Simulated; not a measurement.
# Ni4B2Zr3, a composed functional: a self-consistent calculation at fixed positions

Program: an electronic-structure code (development build), plane waves with its own PAW datasets. The cell is a known structure type with other elements put in, at an estimated volume. It was generated, and needn't be a real material.

## Input

Lengths are in Å, energies in eV and positions fractional. Keys for the starting density, mixing and convergence are left out.

```yaml
crystal:
  lattice:
    - [2.967402, 5.139688, 0.0]
    - [-2.967402, 5.139688, 0.0]
    - [0.0, 0.0, 3.706924]
  atoms:
    - { symbol: Ni, position: [0.0, 0.0, 0.5] }
    - { symbol: Ni, position: [0.249, 0.751, 0.0] }
    - { symbol: Ni, position: [0.751, 0.0, 0.0] }
    - { symbol: Ni, position: [0.0, 0.249, 0.0] }
    - { symbol: B, position: [0.3333, 0.3334, 0.0] }
    - { symbol: B, position: [0.6667, 0.6666, 0.0] }
    - { symbol: Zr, position: [0.58, 0.42, 0.5] }
    - { symbol: Zr, position: [0.42, 0.0, 0.5] }
    - { symbol: Zr, position: [0.0, 0.58, 0.5] }
kpoints:
  mp_grid: { grid: [4, 4, 5], shift: [0.0, 0.0, 0.5] }
magnetization:
  spin_polarized: false
scf:
  occupations: { method: fermi_dirac }
  lower_state_search: "off"
hamiltonian:
  pseudopotentials: { kind: paw }
  xc: { exchange: rpbe, correlation: pbe }
basis:
  ecutwfc: 420
```

## Result

- Free energy: -36269.0527 eV per cell, -4029.8947 eV per atom (its zero depends on the PAW datasets)
- Energy extrapolated to zero smearing: -36268.9328 eV per cell
- Valence electrons: 114
- k-points at the start of the run: 21
- Spin: not polarised

Electrons near each atom are the smooth valence density's integral over a sphere (radii in Å: Ni 1.38, B 1.15, Zr 1.40). The spheres may overlap, only waves up to 11 Å⁻¹ are summed, and the values aren't ionic charges.

| Atom | Electrons |
|---|---|
| Ni 1 | 18.37 |
| Ni 2 | 18.09 |
| Ni 3 | 18.09 |
| Ni 4 | 18.09 |
| B 5 | 2.82 |
| B 6 | 2.82 |
| Zr 7 | 10.24 |
| Zr 8 | 10.24 |
| Zr 9 | 10.24 |

Long-wave Fourier components of the smooth valence density, as its integral over the cell times exp(-iG·r), in electrons:

| h k l | d, Å | Re | Im |
|---|---|---|---|
| 0 1 0 | 5.140 | 23.4 | 0.00 |
| 1 1 0 | 5.140 | 23.4 | 0.00 |
| 1 0 0 | 5.140 | 23.4 | 0.00 |
| 0 0 1 | 3.707 | 11.3 | 0.00 |
| 0 1 1 | 3.006 | 3.21 | 0.00 |
| 0 1 -1 | 3.006 | 3.21 | 0.00 |
| 1 1 1 | 3.006 | 3.21 | 0.00 |
| 1 1 -1 | 3.006 | 3.21 | 0.00 |
| 1 0 1 | 3.006 | 3.21 | 0.00 |
| 1 0 -1 | 3.006 | 3.21 | 0.00 |
| 1 2 0 | 2.967 | -4.11 | 16.4 |
| 1 -1 0 | 2.967 | -4.11 | 16.4 |
| 2 1 0 | 2.967 | -4.11 | -16.4 |
| 0 2 0 | 2.570 | 8.93 | 0.00 |

This state isn't known to be the ground state.
